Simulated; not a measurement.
# O8Zn4Sr4, a composed functional: a self-consistent calculation at fixed positions

Program: an electronic-structure code (development build), plane waves with its own PAW datasets. The cell is a slab in vacuum. It was generated, and needn't be a real material.

## Input

Lengths are in Å, energies in eV and positions fractional. Keys for the starting density, mixing and convergence are left out.

```yaml
crystal:
  lattice:
    - [11.291974, 0.0, 0.0]
    - [0.141567, 3.322325, 0.0]
    - [0.0, 0.0, 22.6809576]
  atoms:
    - { symbol: O, position: [0.461456, 0.262063, 0.37476372] }
    - { symbol: O, position: [0.961905, 0.745944, 0.37964945] }
    - { symbol: O, position: [0.578456, 0.75859, 0.50454623] }
    - { symbol: O, position: [0.076887, 0.263838, 0.50420594] }
    - { symbol: Zn, position: [0.660639, 0.300231, 0.52152844] }
    - { symbol: Zn, position: [0.159499, 0.780969, 0.49110578] }
    - { symbol: Zn, position: [0.423522, 0.843446, 0.62523628] }
    - { symbol: Zn, position: [0.874127, 0.274344, 0.38737999] }
    - { symbol: O, position: [0.790333, 0.254141, 0.57818263] }
    - { symbol: O, position: [0.247746, 0.747023, 0.4269911] }
    - { symbol: O, position: [0.293732, 0.765674, 0.55933822] }
    - { symbol: O, position: [0.772414, 0.271235, 0.45289328] }
    - { symbol: Sr, position: [0.183354, 0.315839, 0.61265123] }
    - { symbol: Sr, position: [0.641935, 0.77995, 0.38838835] }
    - { symbol: Sr, position: [0.896823, 0.759257, 0.52420544] }
    - { symbol: Sr, position: [0.396744, 0.29049, 0.48798391] }
kpoints:
  mp_grid: { grid: [2, 5, 1], shift: [0.0, 0.5, 0.0] }
magnetization:
  spin_polarized: false
scf:
  occupations: { method: fermi_dirac, width: 0.1282 }
  lower_state_search: "off"
hamiltonian:
  pseudopotentials: { kind: paw }
  xc: { exchange: r2scan, correlation: pbesol }
efield:
  axis: 3
  dipole_correction: true
  amplitude: 0.069
basis:
  ecutwfc: 500
```

## Result

- Free energy: -32128.5369 eV per cell, -2008.0336 eV per atom (its zero depends on the PAW datasets)
- Energy extrapolated to zero smearing: -32128.2575 eV per cell
- Valence electrons: 136
- k-points at the start of the run: 6
- Spin: not polarised

Electrons near each atom are the smooth valence density's integral over a sphere (radii in Å: O 0.95, Zn 1.40, Sr 1.40). The spheres may overlap, only waves up to 11 Å⁻¹ are summed, and the values aren't ionic charges.

| Atom | Electrons |
|---|---|
| O 1 | 5.39 |
| O 2 | 5.54 |
| O 3 | 5.72 |
| O 4 | 5.69 |
| Zn 5 | 12.07 |
| Zn 6 | 12.34 |
| Zn 7 | 10.97 |
| Zn 8 | 11.84 |
| O 9 | 5.62 |
| O 10 | 5.52 |
| O 11 | 5.72 |
| O 12 | 5.73 |
| Sr 13 | 8.13 |
| Sr 14 | 8.04 |
| Sr 15 | 8.15 |
| Sr 16 | 8.07 |

Long-wave Fourier components of the smooth valence density, as the integral over the cell of the density times exp(-iG·r), in electrons:

| h k l | d, Å | Re | Im |
|---|---|---|---|
| 0 0 1 | 22.681 | -118 | -5.14 |
| 0 0 2 | 11.341 | 73.9 | 7.08 |
| 1 0 0 | 11.282 | -3.41 | 1.63 |
| 1 0 1 | 10.101 | 15.5 | -7.88 |
| 1 0 -1 | 10.101 | -12.0 | 4.61 |
| 1 0 2 | 7.998 | -16.8 | 10.0 |
| 1 0 -2 | 7.998 | 20.4 | -7.40 |
| 0 0 3 | 7.560 | -26.2 | -4.18 |
| 1 0 3 | 6.280 | 7.21 | -6.31 |
| 1 0 -3 | 6.280 | -15.7 | 5.93 |
| 0 0 4 | 5.670 | -3.41 | -2.59 |
| 2 0 0 | 5.641 | -10.3 | 5.28 |
| 2 0 1 | 5.474 | 13.1 | -6.13 |
| 2 0 -1 | 5.474 | 9.99 | 4.32 |

This state isn't known to be the ground state.
